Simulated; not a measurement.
# Al2Ti2Cu4, PBE: a self-consistent calculation at fixed positions

Program: an electronic-structure code (development build), plane waves with its own PAW datasets. The cell is strained, with displaced atoms. It was generated, and needn't be a real material.

## Input

Lengths are in Å, energies in eV and positions fractional. Keys for the starting density, mixing and convergence are left out.

```yaml
crystal:
  lattice:
    - [-6.000431, 2.964434, 3.007423]
    - [2.971403, -0.011415, 2.961214]
    - [2.989764, 2.973309, -0.029777]
  atoms:
    - { symbol: Al, position: [0.989571, 0.964921, 0.026504] }
    - { symbol: Al, position: [0.53044, 0.492546, 0.536274] }
    - { symbol: Ti, position: [0.238375, 0.788229, 0.701783] }
    - { symbol: Ti, position: [0.713093, 0.271928, 0.246912] }
    - { symbol: Cu, position: [0.11463, 0.363094, 0.399255] }
    - { symbol: Cu, position: [0.618571, 0.871968, 0.894237] }
    - { symbol: Cu, position: [0.3474, 0.1161, 0.142784] }
    - { symbol: Cu, position: [0.875404, 0.617475, 0.583629] }
kpoints:
  mp_grid: { grid: [3, 5, 5], shift: [0.0, 0.5, 0.5] }
magnetization:
  spin_polarized: false
scf:
  occupations: { method: fermi_dirac }
  lower_state_search: "off"
hamiltonian:
  pseudopotentials: { kind: paw }
  xc: pbe
basis:
  ecutwfc: 420
```

## Result

- Free energy: -32576.2126 eV per cell, -4072.0266 eV per atom (its zero depends on the PAW datasets)
- Energy extrapolated to zero smearing: -32576.1584 eV per cell
- Valence electrons: 106
- k-points at the start of the run: 38
- Spin: not polarised

Electrons near each atom are the smooth valence density's integral over a sphere (radii in Å: Al 1.40, Ti 1.40, Cu 1.40). The spheres may overlap, only waves up to 11 Å⁻¹ are summed, and the values aren't ionic charges.

| Atom | Electrons |
|---|---|
| Al 1 | 2.49 |
| Al 2 | 2.45 |
| Ti 3 | 11.13 |
| Ti 4 | 11.18 |
| Cu 5 | 18.90 |
| Cu 6 | 19.09 |
| Cu 7 | 18.92 |
| Cu 8 | 19.03 |

Long-wave Fourier components of the smooth valence density, as the integral over the cell of the density times exp(-iG·r), in electrons:

| h k l | d, Å | Re | Im |
|---|---|---|---|
| 1 0 0 | 6.899 | 1.06 | -1.38 |
| 0 0 1 | 3.600 | -6.44 | -4.36 |
| 0 1 0 | 3.589 | 1.54 | -0.49 |
| 1 -1 -1 | 3.588 | 8.95 | 6.19 |
| 1 0 -1 | 3.465 | -19.6 | 1.00 |
| 2 0 0 | 3.449 | -15.5 | -5.84 |
| 1 -1 0 | 3.437 | -12.6 | -5.72 |
| 0 1 1 | 3.419 | -7.76 | 0.96 |
| 2 -1 -1 | 2.990 | -41.4 | -2.30 |
| 1 1 0 | 2.980 | -42.1 | -7.33 |
| 1 0 1 | 2.974 | -42.7 | 2.06 |
| 2 0 -1 | 2.758 | -3.27 | -6.32 |
| 2 -1 0 | 2.735 | -1.54 | -3.00 |
| 1 1 1 | 2.717 | 0.80 | 2.82 |

This state isn't known to be the ground state.
